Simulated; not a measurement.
# BeF3, revPBE: a self-consistent calculation at fixed positions

Program: an electronic-structure code (development build), plane waves with its own PAW datasets. The system is an isolated atom, molecule or cluster in a periodic box.

## Input

Lengths are in Å, energies in eV and positions fractional. Keys for the starting density, mixing and convergence are left out.

```yaml
crystal:
  lattice:
    - [13.682719, 0.0, 0.0]
    - [0.0, 13.71246, 0.0]
    - [0.0, 0.0, 14.117506]
  atoms:
    - { symbol: Be, position: [0.505026112, 0.494883614, 0.501091423] }
    - { symbol: F, position: [0.517695829, 0.435603153, 0.423105233] }
    - { symbol: F, position: [0.436549985, 0.564396847, 0.494894665] }
    - { symbol: F, position: [0.563450015, 0.464171623, 0.576894767] }
kpoints:
  mp_grid: { grid: [1, 1, 1], shift: [0.0, 0.0, 0.0] }
magnetization:
  spin_polarized: false
scf:
  occupations: { method: cold, width: 0.1095 }
  lower_state_search: "off"
hamiltonian:
  pseudopotentials: { kind: paw }
  xc: revpbe
total_charge: -1
basis:
  ecutwfc: 420
```

## Result

- Free energy: -2529.3868 eV per cell, -632.3467 eV per atom (its zero depends on the PAW datasets)
- Energy extrapolated to zero smearing: -2529.3868 eV per cell
- Valence electrons: 24
- k-points at the start of the run: 1
- Spin: not polarised

Electrons near each atom are the smooth valence density's integral over a sphere (radii in Å: Be 1.31, F 0.96). The spheres may overlap, only waves up to 11 Å⁻¹ are summed, and the values aren't ionic charges.

| Atom | Electrons |
|---|---|
| Be 1 | 8.14 |
| F 2 | 6.81 |
| F 3 | 6.82 |
| F 4 | 6.79 |

Long-wave Fourier components of the smooth valence density, as its integral over the cell times exp(-iG·r), in electrons:

| h k l | d, Å | Re | Im |
|---|---|---|---|
| 0 0 1 | 14.117 | -21.9 | -0.23 |
| 0 1 0 | 13.713 | -22.2 | -1.71 |
| 1 0 0 | 13.683 | -22.3 | 0.87 |
| 0 1 1 | 9.836 | 19.7 | 1.18 |
| 0 1 -1 | 9.836 | 20.7 | 1.15 |
| 1 0 1 | 9.825 | 19.3 | 0.02 |
| 1 0 -1 | 9.825 | 21.4 | -0.89 |
| 1 1 0 | 9.686 | 22.7 | 0.81 |
| 1 -1 0 | 9.686 | 18.5 | -2.71 |
| 1 1 1 | 7.987 | -19.1 | -0.83 |
| 1 1 -1 | 7.987 | -22.3 | -0.57 |
| 1 -1 1 | 7.987 | -16.3 | 1.42 |
| 1 -1 -1 | 7.987 | -17.3 | 2.12 |
| 0 0 2 | 7.059 | 16.2 | 0.44 |

This state isn't known to be the ground state.
